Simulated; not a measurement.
# F6CdPt, a composed functional: a self-consistent calculation at fixed positions

Program: an electronic-structure code (development build), plane waves with its own PAW datasets. The cell matches entry 1536607 of the Crystallography Open Database, at 1.033 times its volume per atom.

## Input

Lengths are in Å, energies in eV and positions fractional. Keys for the starting density, mixing and convergence are left out.

```yaml
crystal:
  lattice:
    - [5.174351, 0.0, 0.0]
    - [-2.587175, 4.481121, 0.0]
    - [-2.587175, 1.493707, 4.927998]
  atoms:
    - { symbol: F, position: [0.248, 0.085, 0.787] }
    - { symbol: F, position: [0.915, 0.376, 0.787] }
    - { symbol: F, position: [0.624, 0.752, 0.787] }
    - { symbol: F, position: [0.752, 0.915, 0.213] }
    - { symbol: F, position: [0.085, 0.624, 0.213] }
    - { symbol: F, position: [0.376, 0.248, 0.213] }
    - { symbol: Cd, position: [0.5, 0.5, 0.5] }
    - { symbol: Pt, position: [0.0, 0.0, 0.0] }
kpoints:
  mp_grid: { grid: [4, 4, 4], shift: [0.0, 0.0, 0.0] }
magnetization:
  spin_polarized: false
scf:
  occupations: { method: fermi_dirac, width: 0.131 }
  lower_state_search: "off"
hamiltonian:
  pseudopotentials: { kind: paw }
  xc: { exchange: pbe, correlation: none }
basis:
  ecutwfc: 420
```

## Result

- Free energy: -25373.2696 eV per cell, -3171.6587 eV per atom (its zero depends on the PAW datasets)
- Energy extrapolated to zero smearing: -25373.2694 eV per cell
- Valence electrons: 80
- k-points at the start of the run: 14
- Spin: not polarised

Electrons near each atom are the smooth valence density's integral over a sphere (radii in Å: F 0.96, Cd 1.40, Pt 1.40). The spheres may overlap, only waves up to 11 Å⁻¹ are summed, and the values aren't ionic charges.

| Atom | Electrons |
|---|---|
| F 1 | 6.72 |
| F 2 | 6.72 |
| F 3 | 6.72 |
| F 4 | 6.72 |
| F 5 | 6.72 |
| F 6 | 6.72 |
| Cd 7 | 18.55 |
| Pt 8 | 17.65 |

Long-wave Fourier components of the smooth valence density, as its integral over the cell times exp(-iG·r), in electrons:

| h k l | d, Å | Re | Im |
|---|---|---|---|
| 0 0 1 | 4.928 | 6.47 | 0.00 |
| 0 1 0 | 4.288 | -0.56 | 0.00 |
| 1 -1 -1 | 4.288 | -0.56 | 0.00 |
| 1 0 0 | 4.288 | -0.56 | 0.00 |
| 1 0 -1 | 3.832 | 30.7 | 0.00 |
| 1 -1 0 | 3.832 | 30.7 | 0.00 |
| 0 1 1 | 3.832 | 30.7 | 0.00 |
| 0 1 -1 | 2.851 | 21.2 | 0.00 |
| 1 0 1 | 2.851 | 21.2 | 0.00 |
| 1 -1 -2 | 2.851 | 21.2 | 0.00 |
| 1 -2 -1 | 2.587 | 6.72 | 0.00 |
| 2 -1 -1 | 2.587 | 6.72 | 0.00 |
| 1 1 0 | 2.587 | 6.72 | 0.00 |
| 0 1 2 | 2.468 | -3.52 | 0.00 |

This state isn't known to be the ground state.
